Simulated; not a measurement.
# SeClS3Hg3, r2SCAN: a self-consistent calculation at fixed positions

Program: an electronic-structure code (development build), plane waves with its own PAW datasets. The cell is a known structure type with other elements put in, then strained and with its atoms displaced. It was generated, and needn't be a real material.

## Input

Lengths are in Å, energies in eV and positions fractional. Keys for the starting density, mixing and convergence are left out.

```yaml
crystal:
  lattice:
    - [3.909929, 2.41014, 3.600233]
    - [-3.947932, 2.335656, 3.686228]
    - [-0.083507, -4.598925, 3.553212]
  atoms:
    - { symbol: Se, position: [0.264969, 0.240146, 0.256892] }
    - { symbol: Cl, position: [0.556711, 0.564457, 0.563642] }
    - { symbol: S, position: [0.978126, 0.458184, 0.966372] }
    - { symbol: S, position: [0.972515, 0.973632, 0.466661] }
    - { symbol: S, position: [0.462359, 0.966356, 0.979205] }
    - { symbol: Hg, position: [0.772087, 0.194705, 0.785808] }
    - { symbol: Hg, position: [0.768239, 0.753958, 0.194595] }
    - { symbol: Hg, position: [0.203869, 0.768741, 0.772115] }
kpoints:
  mp_grid: { grid: [3, 3, 3], shift: [0.0, 0.5, 0.0] }
magnetization:
  spin_polarized: false
scf:
  occupations: { method: fermi_dirac, width: 0.0353 }
  lower_state_search: "off"
hamiltonian:
  pseudopotentials: { kind: paw }
  xc: r2scan
basis:
  ecutwfc: 500
```

## Result

- Free energy: -50761.0525 eV per cell, -6345.1316 eV per atom (its zero depends on the PAW datasets)
- Energy extrapolated to zero smearing: -50761.0365 eV per cell
- Valence electrons: 101
- k-points at the start of the run: 14
- Spin: not polarised

Electrons near each atom are the smooth valence density's integral over a sphere (radii in Å: Se 1.40, Cl 1.28, S 1.32, Hg 1.40). The spheres may overlap, only waves up to 11 Å⁻¹ are summed, and the values aren't ionic charges.

| Atom | Electrons |
|---|---|
| Se 1 | 14.74 |
| Cl 2 | 6.24 |
| S 3 | 5.36 |
| S 4 | 5.31 |
| S 5 | 5.37 |
| Hg 6 | 18.66 |
| Hg 7 | 18.67 |
| Hg 8 | 18.69 |

Long-wave Fourier components of the smooth valence density, as its integral over the cell times exp(-iG·r), in electrons:

| h k l | d, Å | Re | Im |
|---|---|---|---|
| 0 1 0 | 5.838 | 8.65 | 6.96 |
| 1 0 0 | 5.803 | 7.33 | 6.08 |
| 0 0 1 | 5.791 | 10.9 | 6.50 |
| 1 1 0 | 4.334 | 2.39 | 3.12 |
| 0 1 1 | 4.275 | 2.10 | 5.02 |
| 1 0 1 | 4.169 | 3.08 | 8.25 |
| 1 0 -1 | 4.033 | 1.50 | 0.77 |
| 0 1 -1 | 3.966 | 1.90 | -0.80 |
| 1 -1 0 | 3.928 | 1.45 | -1.61 |
| 1 1 1 | 3.612 | -12.5 | 52.7 |
| 1 1 -1 | 3.343 | -9.06 | -49.1 |
| 1 -1 -1 | 3.294 | -8.83 | 48.1 |
| 1 -1 1 | 3.209 | -16.1 | -46.3 |
| 0 2 0 | 2.919 | -35.0 | -5.05 |

This state isn't known to be the ground state.
